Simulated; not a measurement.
# Ge2Al2Ce, r2SCAN +U: a self-consistent calculation at fixed positions

Program: an electronic-structure code (development build), plane waves with its own PAW datasets. The cell is a known structure type with other elements put in, then strained and with its atoms displaced. It was generated, and needn't be a real material.

## Input

Lengths are in Å, energies in eV and positions fractional. Keys for the starting density, mixing and convergence are left out.

```yaml
crystal:
  lattice:
    - [2.032889, 3.688956, -0.020011]
    - [-2.144002, 3.753107, -0.009681]
    - [-0.016532, -0.027435, 6.807326]
  atoms:
    - { symbol: Ge, position: [0.330034, 0.336755, 0.322162], spin: 0.0 }
    - { symbol: Ge, position: [0.656984, 0.687965, 0.754993], spin: 0.0 }
    - { symbol: Al, position: [0.379512, 0.324122, 0.645282], spin: 0.0 }
    - { symbol: Al, position: [0.742622, 0.688974, 0.335053], spin: 0.0 }
    - { symbol: Ce, position: [0.08195, 0.979415, 0.972856], spin: 1.0 }
kpoints:
  mp_grid: { grid: [5, 5, 3], shift: [0.5, 0.5, 0.0] }
magnetization:
  spin_polarized: true
scf:
  occupations: { method: fermi_dirac }
hamiltonian:
  pseudopotentials: { kind: paw }
  xc: r2scan
  hubbard:
    projectors: all-electron-ortho-atomic
    sites: [{ species: Ce, l: f, u_eff: 6.16 }]
basis:
  ecutwfc: 500
```

## Result

- Free energy: -16276.0549 eV per cell, -3255.2110 eV per atom (its zero depends on the PAW datasets)
- Energy extrapolated to zero smearing: -16276.0228 eV per cell
- Valence electrons: 46
- k-points at the start of the run: 38
- Spin: collinear
- Total spin moment of the cell: about 1.1 μB

Electrons near each atom are the smooth valence density's integral over a sphere (radii in Å: Ge 1.40, Al 1.40, Ce 1.40). The spheres may overlap, only waves up to 11 Å⁻¹ are summed, and the values aren't ionic charges. The spin moments are the program's own, from other spheres that don't overlap.

| Atom | Electrons | Spin moment, μB |
|---|---|---|
| Ge 1 | 13.50 | 0.00 |
| Ge 2 | 13.37 | 0.00 |
| Al 3 | 2.37 | 0.00 |
| Al 4 | 2.29 | 0.00 |
| Ce 5 | 9.43 | 0.97 |

Eigenvalues of the Hubbard occupation matrices (spin up; spin down):

- Ce 5 4f: 0.00 0.00 0.00 0.01 0.01 0.01 0.99; 0.00 0.00 0.00 0.00 0.01 0.01 0.01

Long-wave Fourier components of the smooth valence density, as its integral over the cell times exp(-iG·r), in electrons:

| h k l | d, Å | Re | Im |
|---|---|---|---|
| 0 0 1 | 6.807 | 1.86 | 2.80 |
| 1 1 0 | 3.720 | -7.00 | -1.38 |
| 0 1 0 | 3.689 | -4.46 | 1.56 |
| 1 0 0 | 3.595 | -6.63 | -3.18 |
| 0 0 2 | 3.404 | -12.2 | 10.7 |
| 1 1 -1 | 3.275 | -8.77 | -6.46 |
| 1 1 1 | 3.253 | 23.2 | -6.30 |
| 0 1 1 | 3.244 | -8.86 | 6.62 |
| 0 1 -1 | 3.243 | 23.9 | 3.11 |
| 1 0 -1 | 3.190 | 21.6 | 2.53 |
| 1 0 1 | 3.168 | -8.58 | 0.92 |
| 1 1 -2 | 2.521 | 15.4 | 4.27 |
| 0 1 2 | 2.502 | 14.0 | -5.82 |
| 0 1 -2 | 2.501 | 4.03 | -0.40 |

This state isn't known to be the ground state. An open f shell has many self-consistent states, and a run often ends in a higher one.
